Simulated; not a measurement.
# O2FAs, a composed functional: a self-consistent calculation at fixed positions

Program: an electronic-structure code (development build), plane waves with its own PAW datasets. The cell is a known structure type with other elements put in, at an estimated volume. It was generated, and needn't be a real material.

## Input

Lengths are in Å, energies in eV and positions fractional. Keys for the starting density, mixing and convergence are left out.

```yaml
crystal:
  lattice:
    - [3.071611, 0.0, 0.0]
    - [-1.535806, 2.660093, 0.0]
    - [0.0, -1.773392, 5.093273]
  atoms:
    - { symbol: O, position: [0.2416, 0.4832, 0.7248] }
    - { symbol: O, position: [0.7584, 0.5168, 0.2752] }
    - { symbol: F, position: [0.0, 0.0, 0.0] }
    - { symbol: As, position: [0.5, 0.0, 0.5] }
kpoints:
  mp_grid: { grid: [7, 7, 4], shift: [0.0, 0.0, 0.5] }
magnetization:
  spin_polarized: false
scf:
  occupations: { method: fermi_dirac }
  lower_state_search: "off"
hamiltonian:
  pseudopotentials: { kind: paw }
  xc: { exchange: b88, correlation: lda }
basis:
  ecutwfc: 420
```

## Result

- Free energy: -6868.4986 eV per cell, -1717.1247 eV per atom (its zero depends on the PAW datasets)
- Energy extrapolated to zero smearing: -6868.4781 eV per cell
- Valence electrons: 34
- k-points at the start of the run: 56
- Spin: not polarised

Electrons near each atom are the smooth valence density's integral over a sphere (radii in Å: O 0.95, F 0.96, As 1.40). The spheres may overlap, only waves up to 11 Å⁻¹ are summed, and the values aren't ionic charges.

| Atom | Electrons |
|---|---|
| O 1 | 5.51 |
| O 2 | 5.51 |
| F 3 | 6.54 |
| As 4 | 14.08 |

Long-wave Fourier components of the smooth valence density, as its integral over the cell times exp(-iG·r), in electrons:

| h k l | d, Å | Re | Im |
|---|---|---|---|
| 0 0 1 | 5.093 | -7.61 | 0.00 |
| 1 0 0 | 2.621 | -3.55 | 0.00 |
| 0 1 -1 | 2.621 | -3.55 | 0.00 |
| 1 -1 0 | 2.621 | -3.55 | 0.00 |
| 0 0 2 | 2.547 | 6.58 | 0.00 |
| 0 1 0 | 2.512 | 5.95 | 0.00 |
| 1 0 -1 | 2.512 | 5.95 | 0.00 |
| 1 -1 1 | 2.512 | 5.95 | 0.00 |
| 0 1 -2 | 2.183 | 18.6 | 0.00 |
| 1 0 1 | 2.183 | 18.6 | 0.00 |
| 1 -1 -1 | 2.183 | 18.6 | 0.00 |
| 0 1 1 | 2.006 | -1.62 | 0.00 |
| 1 0 -2 | 2.006 | -1.62 | 0.00 |
| 1 -1 2 | 2.006 | -1.62 | 0.00 |

This state isn't known to be the ground state.
